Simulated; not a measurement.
# C2NH7, BLYP: a self-consistent calculation at fixed positions

Program: an electronic-structure code (development build), plane waves with its own PAW datasets. The system is an isolated atom, molecule or cluster in a periodic box.

## Input

Lengths are in Å, energies in eV and positions fractional. Keys for the starting density, mixing and convergence are left out.

```yaml
crystal:
  lattice:
    - [9.595237, 0.0, 0.0]
    - [0.0, 11.440888, 0.0]
    - [0.0, 0.0, 10.177075]
  atoms:
    - { symbol: C, position: [0.484517887, 0.605271157, 0.538503707] }
    - { symbol: C, position: [0.501646036, 0.487221236, 0.462200742] }
    - { symbol: "N", position: [0.570851536, 0.401672627, 0.551853618] }
    - { symbol: H, position: [0.435550617, 0.666234019, 0.477643372] }
    - { symbol: H, position: [0.589339023, 0.633706165, 0.56298633] }
    - { symbol: H, position: [0.427691765, 0.592026151, 0.624786201] }
    - { symbol: H, position: [0.560469668, 0.501043223, 0.375213799] }
    - { symbol: H, position: [0.397966086, 0.457099274, 0.439243147] }
    - { symbol: H, position: [0.496657682, 0.36795847, 0.610192215] }
    - { symbol: H, position: [0.602033914, 0.333765981, 0.488213144] }
kpoints:
  mp_grid: { grid: [1, 1, 1], shift: [0.0, 0.0, 0.0] }
magnetization:
  spin_polarized: false
scf:
  occupations: { method: fixed }
  lower_state_search: "off"
hamiltonian:
  pseudopotentials: { kind: paw }
  xc: blyp
basis:
  ecutwfc: 420
```

## Result

- Free energy: -1001.6846 eV per cell, -100.1685 eV per atom (its zero depends on the PAW datasets)
- Valence electrons: 20
- k-points at the start of the run: 1
- Spin: not polarised

Electrons near each atom are the smooth valence density's integral over a sphere (radii in Å: C 1.06, N 1.02, H 0.66). The spheres may overlap, only waves up to 11 Å⁻¹ are summed, and the values aren't ionic charges.

| Atom | Electrons |
|---|---|
| C 1 | 4.69 |
| C 2 | 4.66 |
| N 3 | 5.40 |
| H 4 | 0.94 |
| H 5 | 0.89 |
| H 6 | 0.94 |
| H 7 | 0.93 |
| H 8 | 0.91 |
| H 9 | 1.00 |
| H 10 | 0.91 |

Long-wave Fourier components of the smooth valence density, as its integral over the cell times exp(-iG·r), in electrons:

| h k l | d, Å | Re | Im |
|---|---|---|---|
| 0 1 0 | 11.441 | -15.9 | -0.43 |
| 0 0 1 | 10.177 | -17.8 | 2.08 |
| 1 0 0 | 9.595 | -17.8 | 1.90 |
| 0 1 1 | 7.604 | 14.1 | -0.86 |
| 0 1 -1 | 7.604 | 14.0 | 1.61 |
| 1 1 0 | 7.352 | 16.1 | -1.23 |
| 1 -1 0 | 7.352 | 12.3 | -1.56 |
| 1 0 1 | 6.981 | 15.3 | -3.52 |
| 1 0 -1 | 6.981 | 16.4 | 0.08 |
| 1 1 1 | 5.960 | -13.9 | 2.65 |
| 1 1 -1 | 5.960 | -14.7 | -0.40 |
| 1 -1 1 | 5.960 | -10.4 | 1.96 |
| 1 -1 -1 | 5.960 | -11.3 | 0.80 |
| 0 2 0 | 5.720 | 6.78 | 1.07 |

This state isn't known to be the ground state.
